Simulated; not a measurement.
# Al4Zn2Se8, PBE: a self-consistent calculation at fixed positions

Program: an electronic-structure code (development build), plane waves with its own PAW datasets. The cell is a known structure type with other elements put in, then strained and with its atoms displaced. It was generated, and needn't be a real material.

## Input

Lengths are in Å, energies in eV and positions fractional. Keys for the starting density, mixing and convergence are left out.

```yaml
crystal:
  lattice:
    - [0.135238, 5.30795, 5.303281]
    - [5.174011, 0.103392, 5.335128]
    - [5.178534, 5.34432, 0.098869]
  atoms:
    - { symbol: Al, position: [0.995518, 0.009265, 0.004888] }
    - { symbol: Al, position: [0.50312, 0.001099, 0.990657] }
    - { symbol: Al, position: [0.990548, 0.010397, 0.500551] }
    - { symbol: Al, position: [0.999753, 0.505011, 0.00262] }
    - { symbol: Zn, position: [0.376622, 0.367204, 0.373169] }
    - { symbol: Zn, position: [0.632497, 0.619385, 0.621111] }
    - { symbol: Se, position: [0.237513, 0.234759, 0.237871] }
    - { symbol: Se, position: [0.207566, 0.754664, 0.771008] }
    - { symbol: Se, position: [0.234353, 0.225076, 0.78627] }
    - { symbol: Se, position: [0.771721, 0.205294, 0.757313] }
    - { symbol: Se, position: [0.78646, 0.237474, 0.232333] }
    - { symbol: Se, position: [0.759621, 0.769712, 0.762899] }
    - { symbol: Se, position: [0.237006, 0.786784, 0.239955] }
    - { symbol: Se, position: [0.768874, 0.768569, 0.204101] }
kpoints:
  mp_grid: { grid: [3, 3, 3], shift: [0.0, 0.5, 0.0] }
magnetization:
  spin_polarized: false
scf:
  occupations: { method: fermi_dirac }
  lower_state_search: "off"
hamiltonian:
  pseudopotentials: { kind: paw }
  xc: pbe
basis:
  ecutwfc: 420
```

## Result

- Free energy: -52550.5680 eV per cell, -3753.6120 eV per atom (its zero depends on the PAW datasets)
- Energy extrapolated to zero smearing: -52550.5680 eV per cell
- Valence electrons: 164
- k-points at the start of the run: 14
- Spin: not polarised

Electrons near each atom are the smooth valence density's integral over a sphere (radii in Å: Al 1.40, Zn 1.40, Se 1.40). The spheres may overlap, only waves up to 11 Å⁻¹ are summed, and the values aren't ionic charges.

| Atom | Electrons |
|---|---|
| Al 1 | 2.48 |
| Al 2 | 2.41 |
| Al 3 | 2.44 |
| Al 4 | 2.39 |
| Zn 5 | 11.27 |
| Zn 6 | 11.21 |
| Se 7 | 15.26 |
| Se 8 | 15.26 |
| Se 9 | 15.27 |
| Se 10 | 15.33 |
| Se 11 | 15.31 |
| Se 12 | 15.30 |
| Se 13 | 15.24 |
| Se 14 | 15.29 |

Long-wave Fourier components of the smooth valence density, as its integral over the cell times exp(-iG·r), in electrons:

| h k l | d, Å | Re | Im |
|---|---|---|---|
| 1 1 1 | 6.153 | -0.95 | 0.37 |
| 0 0 1 | 6.000 | 3.25 | -0.04 |
| 0 1 0 | 5.993 | 4.70 | -0.49 |
| 1 0 0 | 5.941 | 4.23 | 0.61 |
| 1 0 1 | 5.273 | -0.10 | 0.92 |
| 1 1 0 | 5.268 | -0.08 | 1.02 |
| 0 1 1 | 5.106 | 0.10 | 2.48 |
| 2 1 1 | 3.750 | -21.0 | 0.96 |
| 1 1 2 | 3.718 | -20.8 | -0.54 |
| 1 2 1 | 3.713 | -21.4 | -4.21 |
| 0 1 -1 | 3.704 | 21.5 | 0.87 |
| 1 0 -1 | 3.622 | 21.6 | -1.12 |
| 1 -1 0 | 3.620 | 21.0 | 0.03 |
| 2 1 2 | 3.212 | 12.4 | -0.09 |

This state isn't known to be the ground state.
